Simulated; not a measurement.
# PFeO3, HSE06: a self-consistent calculation at fixed positions

Program: an electronic-structure code (development build), plane waves with its own PAW datasets. The cell is a known structure type with other elements put in, at an estimated volume. It was generated, and needn't be a real material.

## Input

Lengths are in Å, energies in eV and positions fractional. Keys for the starting density, mixing and convergence are left out.

```yaml
crystal:
  lattice:
    - [3.496892, 0.0, 0.0]
    - [0.0, 3.496892, 0.0]
    - [0.0, 0.0, 4.299331]
  atoms:
    - { symbol: P, position: [0.0, 0.0, 0.0] }
    - { symbol: Fe, position: [0.5, 0.5, 0.5668], spin: 4.0 }
    - { symbol: O, position: [0.5, 0.5, 0.2102] }
    - { symbol: O, position: [0.5, 0.0, 0.6889] }
    - { symbol: O, position: [0.0, 0.5, 0.6889] }
kpoints:
  mp_grid: { grid: [5, 5, 4], shift: [0, 0, 0] }
magnetization:
  spin_polarized: true
scf:
  occupations: { method: fermi_dirac }
hamiltonian:
  pseudopotentials: { kind: paw }
  xc: hse06
basis:
  ecutwfc: 420
```

## Result

- Free energy: -6930.1446 eV per cell, -1386.0289 eV per atom (its zero depends on the PAW datasets)
- Energy extrapolated to zero smearing: -6930.1386 eV per cell
- Valence electrons: 39
- k-points at the start of the run: 18
- Spin: collinear
- Total spin moment of the cell: about 3.0 μB

Electrons near each atom are the smooth valence density's integral over a sphere (radii in Å: P 1.39, Fe 1.40, O 0.95). The spheres may overlap, only waves up to 11 Å⁻¹ are summed, and the values aren't ionic charges. The spin moments are the program's own, from other spheres that don't overlap.

| Atom | Electrons | Spin moment, μB |
|---|---|---|
| P 1 | 3.84 | 0.11 |
| Fe 2 | 18.50 | 1.90 |
| O 3 | 5.88 | 0.21 |
| O 4 | 5.75 | 0.00 |
| O 5 | 5.75 | 0.00 |

Long-wave Fourier components of the smooth valence density, as its integral over the cell times exp(-iG·r), in electrons:

| h k l | d, Å | Re | Im |
|---|---|---|---|
| 0 0 1 | 4.299 | -11.9 | 9.87 |
| 0 1 0 | 3.497 | -15.0 | 0.00 |
| 1 0 0 | 3.497 | -15.0 | 0.00 |
| 0 1 1 | 2.713 | 9.84 | -0.31 |
| 0 1 -1 | 2.713 | 9.84 | 0.31 |
| 1 0 1 | 2.713 | 9.84 | -0.31 |
| 1 0 -1 | 2.713 | 9.84 | 0.31 |
| 1 1 0 | 2.473 | 7.05 | 0.00 |
| 1 -1 0 | 2.473 | 7.05 | 0.00 |
| 0 0 2 | 2.150 | -1.31 | -12.9 |
| 1 1 1 | 2.143 | -4.42 | -5.75 |
| 1 1 -1 | 2.143 | -4.42 | 5.75 |
| 1 -1 1 | 2.143 | -4.42 | -5.75 |
| 1 -1 -1 | 2.143 | -4.42 | 5.75 |

This state isn't known to be the ground state. A hybrid can settle in a wrong state on a partly filled d or f shell, so these values are doubtful.
